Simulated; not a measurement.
# PtK2Br6, PBE: a self-consistent calculation at fixed positions

Program: an electronic-structure code (development build), plane waves with its own PAW datasets. The cell is disordered. It was generated, and needn't be a real material.

## Input

Lengths are in Å, energies in eV and positions fractional. Keys for the starting density, mixing and convergence are left out.

```yaml
crystal:
  lattice:
    - [6.081372, -1.104046, 0.326778]
    - [-0.119834, 6.03949, 1.371669]
    - [0.114862, -0.008416, 8.151487]
  atoms:
    - { symbol: Pt, position: [0.822579, 0.473956, 0.589903] }
    - { symbol: K, position: [0.660221, 0.105719, 0.128788] }
    - { symbol: K, position: [0.334244, 0.586445, 0.973975] }
    - { symbol: Br, position: [0.871736, 0.622741, 0.210862] }
    - { symbol: Br, position: [0.738239, 0.937478, 0.598092] }
    - { symbol: Br, position: [0.127543, 0.05093, 0.299888] }
    - { symbol: Br, position: [0.078328, 0.146547, 0.777476] }
    - { symbol: Br, position: [0.283221, 0.754811, 0.557479] }
    - { symbol: Br, position: [0.380347, 0.357923, 0.465269] }
kpoints:
  mp_grid: { grid: [3, 3, 3], shift: [0.0, 0.5, 0.0] }
magnetization:
  spin_polarized: false
scf:
  occupations: { method: fermi_dirac }
  lower_state_search: "off"
hamiltonian:
  pseudopotentials: { kind: paw }
  xc: pbe
basis:
  ecutwfc: 420
```

## Result

- Free energy: -32299.3010 eV per cell, -3588.8112 eV per atom (its zero depends on the PAW datasets)
- Energy extrapolated to zero smearing: -32299.1670 eV per cell
- Valence electrons: 78
- k-points at the start of the run: 14
- Spin: not polarised

Electrons near each atom are the smooth valence density's integral over a sphere (radii in Å: Pt 1.40, K 1.40, Br 1.40). The spheres may overlap, only waves up to 11 Å⁻¹ are summed, and the values aren't ionic charges.

| Atom | Electrons |
|---|---|
| Pt 1 | 16.46 |
| K 2 | 7.79 |
| K 3 | 7.78 |
| Br 4 | 5.99 |
| Br 5 | 5.90 |
| Br 6 | 5.98 |
| Br 7 | 5.96 |
| Br 8 | 5.92 |
| Br 9 | 5.89 |

Long-wave Fourier components of the smooth valence density, as its integral over the cell times exp(-iG·r), in electrons:

| h k l | d, Å | Re | Im |
|---|---|---|---|
| 0 0 1 | 7.903 | -16.9 | 3.00 |
| 1 0 0 | 6.049 | 6.57 | 7.62 |
| 0 1 0 | 5.919 | -9.43 | -2.23 |
| 0 1 1 | 5.389 | 7.50 | -6.51 |
| 1 0 1 | 5.084 | -7.18 | -4.19 |
| 1 -1 0 | 4.734 | -4.33 | -3.13 |
| 1 0 -1 | 4.565 | -4.39 | -10.7 |
| 0 1 -1 | 4.277 | 7.54 | 7.78 |
| 1 -1 -1 | 4.257 | 5.39 | 15.0 |
| 0 0 2 | 3.951 | 8.01 | -19.2 |
| 1 -1 1 | 3.889 | -3.14 | 11.7 |
| 1 1 0 | 3.860 | 2.22 | -4.75 |
| 1 1 1 | 3.825 | 15.4 | 13.6 |
| 0 1 2 | 3.718 | -12.2 | 9.29 |

This state isn't known to be the ground state.
